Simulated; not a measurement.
# Na4Hg4, r2SCAN: a self-consistent calculation at fixed positions

Program: an electronic-structure code (development build), plane waves with its own PAW datasets. The cell is strained, with displaced atoms. It was generated, and needn't be a real material.

## Input

Lengths are in Å, energies in eV and positions fractional. Keys for the starting density, mixing and convergence are left out.

```yaml
crystal:
  lattice:
    - [3.573266, 5.42694, -0.111689]
    - [3.499203, -5.377588, 0.009823]
    - [0.073814, 0.058673, -5.201634]
  atoms:
    - { symbol: Na, position: [0.384033, 0.64213, 0.752096] }
    - { symbol: Na, position: [0.626025, 0.3688, 0.253092] }
    - { symbol: Hg, position: [0.288858, 0.121333, 0.75479] }
    - { symbol: Hg, position: [0.69951, 0.876864, 0.247914] }
    - { symbol: Hg, position: [0.113036, 0.298969, 0.257403] }
    - { symbol: Hg, position: [0.86178, 0.701024, 0.749598] }
    - { symbol: Na, position: [0.81331, 0.183715, 0.740909] }
    - { symbol: Na, position: [0.183989, 0.816601, 0.251697] }
kpoints:
  mp_grid: { grid: [3, 3, 4], shift: [0.5, 0.0, 0.5] }
magnetization:
  spin_polarized: false
scf:
  occupations: { method: fermi_dirac }
  lower_state_search: "off"
hamiltonian:
  pseudopotentials: { kind: paw }
  xc: r2scan
basis:
  ecutwfc: 500
```

## Result

- Free energy: -61267.9372 eV per cell, -7658.4921 eV per atom (its zero depends on the PAW datasets)
- Energy extrapolated to zero smearing: -61267.8926 eV per cell
- Valence electrons: 116
- k-points at the start of the run: 18
- Spin: not polarised

Electrons near each atom are the smooth valence density's integral over a sphere (radii in Å: Na 1.40, Hg 1.40). The spheres may overlap, only waves up to 11 Å⁻¹ are summed, and the values aren't ionic charges.

| Atom | Electrons |
|---|---|
| Na 1 | 8.27 |
| Na 2 | 8.25 |
| Hg 3 | 18.58 |
| Hg 4 | 18.59 |
| Hg 5 | 18.59 |
| Hg 6 | 18.59 |
| Na 7 | 8.29 |
| Na 8 | 8.28 |

Long-wave Fourier components of the smooth valence density, as the integral over the cell of the density times exp(-iG·r), in electrons:

| h k l | d, Å | Re | Im |
|---|---|---|---|
| 1 0 0 | 5.952 | 9.62 | 2.04 |
| 0 1 0 | 5.880 | 10.6 | 0.50 |
| 1 -1 0 | 5.401 | 20.3 | 1.65 |
| 0 0 1 | 5.199 | -0.69 | 0.00 |
| 1 0 1 | 3.988 | 3.37 | -1.37 |
| 0 1 1 | 3.917 | -4.92 | 1.42 |
| 0 1 -1 | 3.873 | 5.92 | 0.47 |
| 1 0 -1 | 3.847 | -5.05 | 0.74 |
| 1 -1 1 | 3.788 | 27.5 | 1.93 |
| 1 -1 -1 | 3.705 | -26.2 | -3.53 |
| 1 1 0 | 3.535 | -21.5 | -3.85 |
| 2 -1 0 | 3.226 | -4.00 | 1.72 |
| 1 -2 0 | 3.191 | -3.08 | -1.16 |
| 2 0 0 | 2.976 | -29.5 | -1.76 |

This state isn't known to be the ground state.
